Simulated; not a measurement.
# Li3CaPb2, LDA: a self-consistent calculation at fixed positions

Program: an electronic-structure code (development build), plane waves with its own PAW datasets. The cell is a known structure type with other elements put in, at an estimated volume, with no exact symmetry. It was generated, and needn't be a real material.

## Input

Lengths are in Å, energies in eV and positions fractional. Keys for the starting density, mixing and convergence are left out.

```yaml
crystal:
  lattice:
    - [2.35598813, 4.08344663, -0.00180731]
    - [-2.36141815, 4.08658092, -0.00277101]
    - [0.0015399, -0.00422413, 7.53543619]
  atoms:
    - { symbol: Li, position: [0.352585, 0.341462, 0.647634] }
    - { symbol: Li, position: [0.676963, 0.669439, 0.35888] }
    - { symbol: Li, position: [0.008265, 0.996862, 0.520495] }
    - { symbol: Ca, position: [0.057196, 0.944919, 0.053413] }
    - { symbol: Pb, position: [0.272468, 0.353081, 0.287883] }
    - { symbol: Pb, position: [0.728203, 0.610036, 0.750151] }
kpoints:
  mp_grid: { grid: [5, 5, 3], shift: [0.0, 0.5, 0.5] }
magnetization:
  spin_polarized: false
scf:
  occupations: { method: gaussian, width: 0.1084 }
  lower_state_search: "off"
hamiltonian:
  pseudopotentials: { kind: paw }
  xc: lda
basis:
  ecutwfc: 420
```

## Result

- Free energy: -25583.9695 eV per cell, -4263.9949 eV per atom (its zero depends on the PAW datasets)
- Energy extrapolated to zero smearing: -25583.9566 eV per cell
- Valence electrons: 47
- k-points at the start of the run: 38
- Spin: not polarised

Electrons near each atom are the smooth valence density's integral over a sphere (radii in Å: Li 1.40, Ca 1.40, Pb 1.40). The spheres may overlap, only waves up to 11 Å⁻¹ are summed, and the values aren't ionic charges.

| Atom | Electrons |
|---|---|
| Li 1 | 2.77 |
| Li 2 | 2.81 |
| Li 3 | 2.57 |
| Ca 4 | 8.39 |
| Pb 5 | 12.20 |
| Pb 6 | 12.08 |

Long-wave Fourier components of the smooth valence density, as its integral over the cell times exp(-iG·r), in electrons:

| h k l | d, Å | Re | Im |
|---|---|---|---|
| 0 0 1 | 7.535 | -0.61 | -2.18 |
| 0 1 0 | 4.088 | -7.03 | 0.90 |
| 1 1 0 | 4.085 | -4.95 | -1.25 |
| 1 0 0 | 4.083 | 3.69 | -2.38 |
| 0 0 2 | 3.768 | -11.3 | -0.31 |
| 0 1 -1 | 3.594 | 15.2 | 7.02 |
| 1 1 -1 | 3.593 | -4.17 | -1.50 |
| 0 1 1 | 3.592 | -2.89 | 0.11 |
| 1 0 -1 | 3.590 | 20.5 | 1.88 |
| 1 1 1 | 3.590 | 17.4 | -1.64 |
| 1 0 1 | 3.590 | -10.1 | -2.11 |
| 0 1 -2 | 2.772 | 14.2 | 7.24 |
| 1 1 -2 | 2.771 | 13.2 | 7.51 |
| 1 0 -2 | 2.769 | 8.69 | 1.52 |

This state isn't known to be the ground state.
